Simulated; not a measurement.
# Tb3Al6Ge6, a composed functional: a self-consistent calculation at fixed positions

Program: an electronic-structure code (development build), plane waves with its own PAW datasets. The cell is a slab in vacuum. It was generated, and needn't be a real material.

## Input

Lengths are in Å, energies in eV and positions fractional. Keys for the starting density, mixing and convergence are left out.

```yaml
crystal:
  lattice:
    - [7.06007, 0.0, 0.0]
    - [-0.000275, -4.269582, 0.0]
    - [0.0, 0.0, 20.06964]
  atoms:
    - { symbol: Tb, position: [0.995171, 0.578438, 0.154548] }
    - { symbol: Tb, position: [0.973697, 0.060326, 0.349523] }
    - { symbol: Tb, position: [0.974106, 0.577702, 0.533003] }
    - { symbol: Al, position: [0.634215, 0.577095, 0.028153] }
    - { symbol: Al, position: [0.626478, 0.068811, 0.216433] }
    - { symbol: Al, position: [0.635501, 0.56721, 0.404664] }
    - { symbol: Al, position: [0.363462, 0.063846, 0.093308] }
    - { symbol: Al, position: [0.344652, 0.556689, 0.275867] }
    - { symbol: Al, position: [0.3365, 0.084095, 0.471702] }
    - { symbol: Ge, position: [0.242481, 0.584532, 0.031158] }
    - { symbol: Ge, position: [0.24569, 0.100907, 0.222796] }
    - { symbol: Ge, position: [0.239743, 0.547934, 0.406689] }
    - { symbol: Ge, position: [0.737545, 0.084624, 0.093632] }
    - { symbol: Ge, position: [0.726619, 0.578533, 0.28313] }
    - { symbol: Ge, position: [0.716721, 0.080385, 0.469292] }
kpoints:
  mp_grid: { grid: [3, 4, 1], shift: [0.0, 0.5, 0.0] }
magnetization:
  spin_polarized: false
scf:
  occupations: { method: fermi_dirac }
  lower_state_search: standard
hamiltonian:
  pseudopotentials: { kind: paw }
  xc: { exchange: r2scan, correlation: pbe }
basis:
  ecutwfc: 500
```

## Result

- Free energy: -58909.4897 eV per cell, -3927.2993 eV per atom (its zero depends on the PAW datasets)
- Energy extrapolated to zero smearing: -58909.2685 eV per cell
- Valence electrons: 159
- k-points at the start of the run: 6
- Spin: not polarised

Electrons near each atom are the smooth valence density's integral over a sphere (radii in Å: Tb 1.40, Al 1.40, Ge 1.40). The spheres may overlap, only waves up to 11 Å⁻¹ are summed, and the values aren't ionic charges.

| Atom | Electrons |
|---|---|
| Tb 1 | 16.69 |
| Tb 2 | 16.72 |
| Tb 3 | 16.67 |
| Al 4 | 1.78 |
| Al 5 | 1.97 |
| Al 6 | 2.00 |
| Al 7 | 1.98 |
| Al 8 | 2.02 |
| Al 9 | 1.88 |
| Ge 10 | 12.82 |
| Ge 11 | 13.21 |
| Ge 12 | 13.12 |
| Ge 13 | 13.10 |
| Ge 14 | 13.18 |
| Ge 15 | 13.10 |

Long-wave Fourier components of the smooth valence density, as its integral over the cell times exp(-iG·r), in electrons:

| h k l | d, Å | Re | Im |
|---|---|---|---|
| 0 0 1 | 20.070 | -19.0 | -84.7 |
| 0 0 2 | 10.035 | 16.8 | -6.09 |
| 1 0 0 | 7.060 | 38.0 | 4.79 |
| 0 0 3 | 6.690 | -13.3 | -19.7 |
| 1 0 1 | 6.660 | -12.9 | -28.4 |
| 1 0 -1 | 6.660 | -16.1 | 6.20 |
| 1 0 2 | 5.774 | 5.19 | -4.74 |
| 1 0 -2 | 5.774 | -0.47 | 7.64 |
| 0 0 4 | 5.017 | 7.23 | -11.4 |
| 1 0 3 | 4.856 | -10.7 | -8.31 |
| 1 0 -3 | 4.856 | -11.4 | -12.3 |
| 0 1 0 | 4.270 | -13.3 | 4.27 |
| 0 1 1 | 4.176 | -3.84 | 0.41 |
| 0 1 -1 | 4.176 | 1.67 | 3.24 |

This state isn't known to be the ground state.
